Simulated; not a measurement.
# Ga2Pt2Mg2, r2SCAN: a self-consistent calculation at fixed positions

Program: an electronic-structure code (development build), plane waves with its own PAW datasets. The cell is a known structure type with other elements put in, at an estimated volume, with no exact symmetry. It was generated, and needn't be a real material.

## Input

Lengths are in Å, energies in eV and positions fractional. Keys for the starting density, mixing and convergence are left out.

```yaml
crystal:
  lattice:
    - [4.23553318, 0.02277276, -0.07251788]
    - [-2.09804402, 3.73795603, -0.03282878]
    - [-0.09342883, -0.10277891, 5.73785668]
  atoms:
    - { symbol: Ga, position: [0.328328, 0.652291, 0.744566] }
    - { symbol: Ga, position: [0.650953, 0.336052, 0.245265] }
    - { symbol: Pt, position: [0.316355, 0.664832, 0.258621] }
    - { symbol: Pt, position: [0.657376, 0.315042, 0.750741] }
    - { symbol: Mg, position: [0.997199, 0.015537, 0.003325] }
    - { symbol: Mg, position: [0.01322, 0.014211, 0.510294] }
kpoints:
  mp_grid: { grid: [5, 5, 3], shift: [0.5, 0.0, 0.0] }
magnetization:
  spin_polarized: false
scf:
  occupations: { method: fermi_dirac }
  lower_state_search: "off"
hamiltonian:
  pseudopotentials: { kind: paw }
  xc: r2scan
basis:
  ecutwfc: 500
```

## Result

- Free energy: -36511.0969 eV per cell, -6085.1828 eV per atom (its zero depends on the PAW datasets)
- Energy extrapolated to zero smearing: -36511.0705 eV per cell
- Valence electrons: 82
- k-points at the start of the run: 38
- Spin: not polarised

Electrons near each atom are the smooth valence density's integral over a sphere (radii in Å: Ga 1.40, Pt 1.40, Mg 1.40). The spheres may overlap, only waves up to 11 Å⁻¹ are summed, and the values aren't ionic charges.

| Atom | Electrons |
|---|---|
| Ga 1 | 12.45 |
| Ga 2 | 12.43 |
| Pt 3 | 17.25 |
| Pt 4 | 17.27 |
| Mg 5 | 9.13 |
| Mg 6 | 9.18 |

Long-wave Fourier components of the smooth valence density, as its integral over the cell times exp(-iG·r), in electrons:

| h k l | d, Å | Re | Im |
|---|---|---|---|
| 0 0 1 | 5.733 | -0.81 | 0.41 |
| 0 1 0 | 3.747 | -7.30 | -2.63 |
| 1 0 0 | 3.702 | -7.44 | -2.24 |
| 1 -1 0 | 3.671 | -7.52 | 0.42 |
| 0 1 -1 | 3.190 | -4.46 | -2.20 |
| 1 0 -1 | 3.178 | 4.42 | 2.19 |
| 1 -1 -1 | 3.107 | -1.51 | -0.48 |
| 0 1 1 | 3.086 | 4.82 | -0.11 |
| 1 -1 1 | 3.076 | 2.07 | -0.10 |
| 1 0 1 | 3.046 | -3.54 | 1.53 |
| 0 0 2 | 2.866 | -24.7 | -1.10 |
| 1 0 -2 | 2.319 | 27.7 | 1.66 |
| 0 1 -2 | 2.317 | 28.8 | 0.66 |
| 1 -1 -2 | 2.271 | 28.0 | 2.31 |

This state isn't known to be the ground state.
